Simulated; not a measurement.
# InRb2Cl6Na, PBE: a self-consistent calculation at fixed positions

Program: an electronic-structure code (development build), plane waves with its own PAW datasets. The cell is a known structure type with other elements put in, at an estimated volume. It was generated, and needn't be a real material.

## Input

Lengths are in Å, energies in eV and positions fractional. Keys for the starting density, mixing and convergence are left out.

```yaml
crystal:
  lattice:
    - [0.0, 5.258726, 5.258726]
    - [5.258726, 0.0, 5.258726]
    - [5.258726, 5.258726, 0.0]
  atoms:
    - { symbol: In, position: [0.5, 0.5, 0.5] }
    - { symbol: Rb, position: [0.25, 0.25, 0.25] }
    - { symbol: Rb, position: [0.75, 0.75, 0.75] }
    - { symbol: Cl, position: [0.73859, 0.26141, 0.26141] }
    - { symbol: Cl, position: [0.26141, 0.73859, 0.26141] }
    - { symbol: Cl, position: [0.26141, 0.73859, 0.73859] }
    - { symbol: Cl, position: [0.73859, 0.26141, 0.73859] }
    - { symbol: Cl, position: [0.26141, 0.26141, 0.73859] }
    - { symbol: Cl, position: [0.73859, 0.73859, 0.26141] }
    - { symbol: Na, position: [0.0, 0.0, 0.0] }
kpoints:
  mp_grid: { grid: [3, 3, 3], shift: [0.0, 0.0, 0.0] }
magnetization:
  spin_polarized: false
scf:
  occupations: { method: fermi_dirac, width: 0.0702 }
  lower_state_search: "off"
hamiltonian:
  pseudopotentials: { kind: paw }
  xc: pbe
basis:
  ecutwfc: 420
```

## Result

- Free energy: -20112.2590 eV per cell, -2011.2259 eV per atom (its zero depends on the PAW datasets)
- Energy extrapolated to zero smearing: -20112.2590 eV per cell
- Valence electrons: 82
- k-points at the start of the run: 4
- Spin: not polarised

Electrons near each atom are the smooth valence density's integral over a sphere (radii in Å: In 1.40, Rb 1.40, Cl 1.28, Na 1.40). The spheres may overlap, only waves up to 11 Å⁻¹ are summed, and the values aren't ionic charges.

| Atom | Electrons |
|---|---|
| In 1 | 11.42 |
| Rb 2 | 7.42 |
| Rb 3 | 7.42 |
| Cl 4 | 6.24 |
| Cl 5 | 6.24 |
| Cl 6 | 6.24 |
| Cl 7 | 6.24 |
| Cl 8 | 6.24 |
| Cl 9 | 6.24 |
| Na 10 | 8.28 |

Long-wave Fourier components of the smooth valence density, as its integral over the cell times exp(-iG·r), in electrons:

| h k l | d, Å | Re | Im |
|---|---|---|---|
| 0 0 1 | 6.072 | -5.45 | 0.00 |
| 0 1 0 | 6.072 | -5.45 | 0.00 |
| 1 0 0 | 6.072 | -5.45 | 0.00 |
| 1 1 1 | 6.072 | -5.45 | 0.00 |
| 0 1 1 | 5.259 | 16.4 | 0.00 |
| 1 0 1 | 5.259 | 16.4 | 0.00 |
| 1 1 0 | 5.259 | 16.4 | 0.00 |
| 0 1 -1 | 3.719 | 17.4 | 0.00 |
| 1 0 -1 | 3.719 | 17.4 | 0.00 |
| 1 1 2 | 3.719 | 17.4 | 0.00 |
| 1 2 1 | 3.719 | 17.4 | 0.00 |
| 1 -1 0 | 3.719 | 17.4 | 0.00 |
| 2 1 1 | 3.719 | 17.4 | 0.00 |
| 0 1 2 | 3.171 | -0.49 | 0.00 |

This state isn't known to be the ground state.
